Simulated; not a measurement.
# CrF, HSE06: a self-consistent calculation at fixed positions

Program: an electronic-structure code (development build), plane waves with its own PAW datasets. The cell is a known structure type with other elements put in, at an estimated volume. It was generated, and needn't be a real material.

## Input

Lengths are in Å, energies in eV and positions fractional. Keys for the starting density, mixing and convergence are left out.

```yaml
crystal:
  lattice:
    - [0.0, 2.091099, 2.091099]
    - [2.091099, 0.0, 2.091099]
    - [2.091099, 2.091099, 0.0]
  atoms:
    - { symbol: Cr, position: [0.0, 0.0, 0.0], spin: 3.0 }
    - { symbol: F, position: [0.25, 0.25, 0.25], spin: 0.0 }
kpoints:
  mp_grid: { grid: [7, 7, 7], shift: [0, 0, 0] }
magnetization:
  spin_polarized: true
scf:
  occupations: { method: cold, width: 0.0107 }
hamiltonian:
  pseudopotentials: { kind: paw }
  xc: hse06
basis:
  ecutwfc: 420
```

## Result

- Free energy: -4180.8905 eV per cell, -2090.4453 eV per atom (its zero depends on the PAW datasets)
- Energy extrapolated to zero smearing: -4180.8905 eV per cell
- Valence electrons: 21
- k-points at the start of the run: 20
- Spin: collinear
- Total spin moment of the cell: about 3.0 μB

Electrons near each atom are the smooth valence density's integral over a sphere (radii in Å: Cr 1.40, F 0.96). The spheres may overlap, only waves up to 11 Å⁻¹ are summed, and the values aren't ionic charges. The spin moments are the program's own, from other spheres that don't overlap.

| Atom | Electrons | Spin moment, μB |
|---|---|---|
| Cr 1 | 15.07 | 2.38 |
| F 2 | 7.10 | 0.09 |

Long-wave Fourier components of the smooth valence density, as its integral over the cell times exp(-iG·r), in electrons:

| h k l | d, Å | Re | Im |
|---|---|---|---|
| 0 0 1 | 2.415 | 8.05 | -4.62 |
| 0 1 0 | 2.415 | 8.12 | -4.59 |
| 1 0 0 | 2.415 | 8.05 | -4.62 |
| 1 1 1 | 2.415 | 8.09 | 4.61 |
| 0 1 1 | 2.091 | 2.74 | 0.01 |
| 1 0 1 | 2.091 | 2.80 | -0.02 |
| 1 1 0 | 2.091 | 2.74 | 0.01 |
| 0 1 -1 | 1.479 | 7.19 | -0.01 |
| 1 0 -1 | 1.479 | 7.00 | 0.00 |
| 1 1 2 | 1.479 | 7.09 | 0.00 |
| 1 2 1 | 1.479 | 7.26 | 0.00 |
| 1 -1 0 | 1.479 | 7.19 | 0.01 |
| 2 1 1 | 1.479 | 7.09 | 0.00 |
| 0 1 2 | 1.261 | 3.12 | 1.92 |

This state isn't known to be the ground state. A hybrid can settle in a wrong state on a partly filled d or f shell, so these values are doubtful.
